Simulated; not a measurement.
# Ca3Tl3Ba2H2I2, PBE: a self-consistent calculation at fixed positions

Program: an electronic-structure code (development build), plane waves with its own PAW datasets. The cell is a stack of two films. It was generated, and needn't be a real material.

## Input

Lengths are in Å, energies in eV and positions fractional. Keys for the starting density, mixing and convergence are left out.

```yaml
crystal:
  lattice:
    - [4.385468, -0.011071, -0.001482]
    - [-0.011071, 4.386156, -0.006185]
    - [-0.006468, -0.026996, 19.265313]
  atoms:
    - { symbol: Ca, position: [0.00949, 0.263164, 0.03904] }
    - { symbol: Ca, position: [0.049861, 0.244818, 0.189065] }
    - { symbol: Ca, position: [0.009868, 0.263628, 0.36497] }
    - { symbol: Tl, position: [0.467926, 0.741271, 0.110275] }
    - { symbol: Tl, position: [0.500569, 0.742169, 0.288151] }
    - { symbol: Tl, position: [0.509493, 0.761088, 0.430613] }
    - { symbol: Ba, position: [0.363768, 0.40082, 0.841114] }
    - { symbol: Ba, position: [0.873785, 0.917352, 0.658423] }
    - { symbol: H, position: [0.403374, 0.883082, 0.735591] }
    - { symbol: H, position: [0.845636, 0.334595, 0.742995] }
    - { symbol: I, position: [0.267162, 0.403806, 0.563273] }
    - { symbol: I, position: [0.869792, 0.870683, 0.900023] }
kpoints:
  mp_grid: { grid: [4, 4, 1], shift: [0.0, 0.0, 0.5] }
magnetization:
  spin_polarized: false
scf:
  occupations: { method: methfessel_paxton, width: 0.0167 }
  lower_state_search: "off"
hamiltonian:
  pseudopotentials: { kind: paw }
  xc: pbe
basis:
  ecutwfc: 420
```

## Result

- Free energy: -66745.7202 eV per cell, -5562.1434 eV per atom (its zero depends on the PAW datasets)
- Energy extrapolated to zero smearing: -66745.7202 eV per cell
- Valence electrons: 125
- k-points at the start of the run: 10
- Spin: not polarised

Electrons near each atom are the smooth valence density's integral over a sphere (radii in Å: Ca 1.40, Tl 1.40, Ba 1.40, H 0.66, I 1.40). The spheres may overlap, only waves up to 11 Å⁻¹ are summed, and the values aren't ionic charges.

| Atom | Electrons |
|---|---|
| Ca 1 | 8.42 |
| Ca 2 | 8.42 |
| Ca 3 | 8.39 |
| Tl 4 | 11.33 |
| Tl 5 | 11.35 |
| Tl 6 | 11.34 |
| Ba 7 | 7.39 |
| Ba 8 | 7.36 |
| H 9 | 0.61 |
| H 10 | 0.62 |
| I 11 | 15.14 |
| I 12 | 15.20 |

Long-wave Fourier components of the smooth valence density, as its integral over the cell times exp(-iG·r), in electrons:

| h k l | d, Å | Re | Im |
|---|---|---|---|
| 0 0 1 | 19.265 | -0.16 | -10.2 |
| 0 0 2 | 9.633 | 6.52 | 4.73 |
| 0 0 3 | 6.422 | -5.21 | 9.09 |
| 0 0 4 | 4.816 | -25.8 | -7.94 |
| 0 1 0 | 4.386 | -2.55 | 8.31 |
| 1 0 0 | 4.385 | 0.44 | -7.91 |
| 0 1 -1 | 4.279 | 7.55 | 0.39 |
| 1 0 -1 | 4.277 | 16.5 | 1.95 |
| 1 0 1 | 4.275 | 8.57 | 22.3 |
| 0 1 1 | 4.274 | 14.2 | 5.29 |
| 0 1 -2 | 3.996 | 7.16 | -10.2 |
| 1 0 -2 | 3.992 | 16.9 | -4.20 |
| 1 0 2 | 3.990 | -11.2 | -5.34 |
| 0 1 2 | 3.987 | -16.5 | 5.27 |

This state isn't known to be the ground state.
